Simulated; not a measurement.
# PdCl2, BLYP: a self-consistent calculation at fixed positions

Program: an electronic-structure code (development build), plane waves with its own PAW datasets. The cell is a known structure type with other elements put in, then strained and with its atoms displaced. It was generated, and needn't be a real material.

## Input

Lengths are in Å, energies in eV and positions fractional. Keys for the starting density, mixing and convergence are left out.

```yaml
crystal:
  lattice:
    - [3.718358, -0.076269, -0.006732]
    - [-1.92523, 3.294911, 0.045291]
    - [-0.010908, 0.078445, 5.950679]
  atoms:
    - { symbol: Pd, position: [0.003779, 0.992945, 0.003363] }
    - { symbol: Cl, position: [0.327699, 0.669361, 0.249561] }
    - { symbol: Cl, position: [0.675393, 0.34283, 0.762318] }
kpoints:
  mp_grid: { grid: [6, 6, 3], shift: [0.0, 0.0, 0.0] }
magnetization:
  spin_polarized: false
scf:
  occupations: { method: fermi_dirac }
  lower_state_search: "off"
hamiltonian:
  pseudopotentials: { kind: paw }
  xc: blyp
basis:
  ecutwfc: 420
```

## Result

- Free energy: -9157.6558 eV per cell, -3052.5519 eV per atom (its zero depends on the PAW datasets)
- Energy extrapolated to zero smearing: -9157.5497 eV per cell
- Valence electrons: 32
- k-points at the start of the run: 56
- Spin: not polarised

Electrons near each atom are the smooth valence density's integral over a sphere (radii in Å: Pd 1.40, Cl 1.28). The spheres may overlap, only waves up to 11 Å⁻¹ are summed, and the values aren't ionic charges.

| Atom | Electrons |
|---|---|
| Pd 1 | 16.95 |
| Cl 2 | 6.12 |
| Cl 3 | 6.13 |

Long-wave Fourier components of the smooth valence density, as its integral over the cell times exp(-iG·r), in electrons:

| h k l | d, Å | Re | Im |
|---|---|---|---|
| 0 0 1 | 5.949 | 16.3 | -0.36 |
| 1 -1 0 | 3.285 | 8.27 | -0.95 |
| 0 1 0 | 3.254 | 8.28 | 0.69 |
| 1 0 0 | 3.172 | 8.62 | -0.25 |
| 0 0 2 | 2.975 | 4.73 | 0.02 |
| 1 -1 -1 | 2.895 | 5.49 | -0.92 |
| 0 1 1 | 2.886 | 16.6 | -0.15 |
| 1 -1 1 | 2.857 | 16.4 | -1.04 |
| 0 1 -1 | 2.824 | 5.45 | 0.73 |
| 1 0 1 | 2.811 | 5.29 | -0.23 |
| 1 0 -1 | 2.787 | 16.3 | 0.12 |
| 0 1 2 | 2.224 | 10.9 | -0.23 |
| 1 -1 -2 | 2.222 | 10.3 | -0.05 |
| 1 -1 2 | 2.188 | 10.6 | -1.04 |

This state isn't known to be the ground state.
